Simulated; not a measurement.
# S2KTi2, PBE: a self-consistent calculation at fixed positions

Program: an electronic-structure code (development build), plane waves with its own PAW datasets. The cell is a known structure type with other elements put in, at an estimated volume. It was generated, and needn't be a real material.

## Input

Lengths are in Å, energies in eV and positions fractional. Keys for the starting density, mixing and convergence are left out.

```yaml
crystal:
  lattice:
    - [0.0, 3.894723, 0.0]
    - [3.894723, 0.0, 0.0]
    - [1.947361, 1.947361, -6.590003]
  atoms:
    - { symbol: S, position: [0.36, 0.36, 0.28] }
    - { symbol: S, position: [0.64, 0.64, 0.72] }
    - { symbol: K, position: [0.0, 0.0, 0.0] }
    - { symbol: Ti, position: [0.75, 0.25, 0.5] }
    - { symbol: Ti, position: [0.25, 0.75, 0.5] }
kpoints:
  mp_grid: { grid: [5, 5, 3], shift: [0.0, 0.0, 0.5] }
magnetization:
  spin_polarized: false
scf:
  occupations: { method: fermi_dirac }
  lower_state_search: "off"
hamiltonian:
  pseudopotentials: { kind: paw }
  xc: pbe
basis:
  ecutwfc: 420
```

## Result

- Free energy: -8346.7793 eV per cell, -1669.3559 eV per atom (its zero depends on the PAW datasets)
- Energy extrapolated to zero smearing: -8346.7219 eV per cell
- Valence electrons: 45
- k-points at the start of the run: 24
- Spin: not polarised

Electrons near each atom are the smooth valence density's integral over a sphere (radii in Å: S 1.32, K 1.40, Ti 1.40). The spheres may overlap, only waves up to 11 Å⁻¹ are summed, and the values aren't ionic charges.

| Atom | Electrons |
|---|---|
| S 1 | 5.55 |
| S 2 | 5.55 |
| K 3 | 7.86 |
| Ti 4 | 11.24 |
| Ti 5 | 11.24 |

Long-wave Fourier components of the smooth valence density, as its integral over the cell times exp(-iG·r), in electrons:

| h k l | d, Å | Re | Im |
|---|---|---|---|
| 0 0 1 | 6.590 | -15.5 | 0.00 |
| 0 1 0 | 3.735 | 1.44 | 0.00 |
| 1 0 0 | 3.735 | 1.44 | 0.00 |
| 0 1 1 | 3.735 | 1.44 | 0.00 |
| 1 0 1 | 3.735 | 1.44 | 0.00 |
| 0 0 2 | 3.295 | 15.6 | 0.00 |
| 0 1 2 | 2.914 | 9.23 | 0.00 |
| 0 1 -1 | 2.914 | 9.23 | 0.00 |
| 1 0 2 | 2.914 | 9.23 | 0.00 |
| 1 0 -1 | 2.914 | 9.23 | 0.00 |
| 1 1 1 | 2.754 | -4.29 | 0.00 |
| 1 -1 0 | 2.754 | -4.29 | 0.00 |
| 1 1 0 | 2.541 | 16.2 | 0.00 |
| 1 1 2 | 2.541 | 16.2 | 0.00 |

This state isn't known to be the ground state.
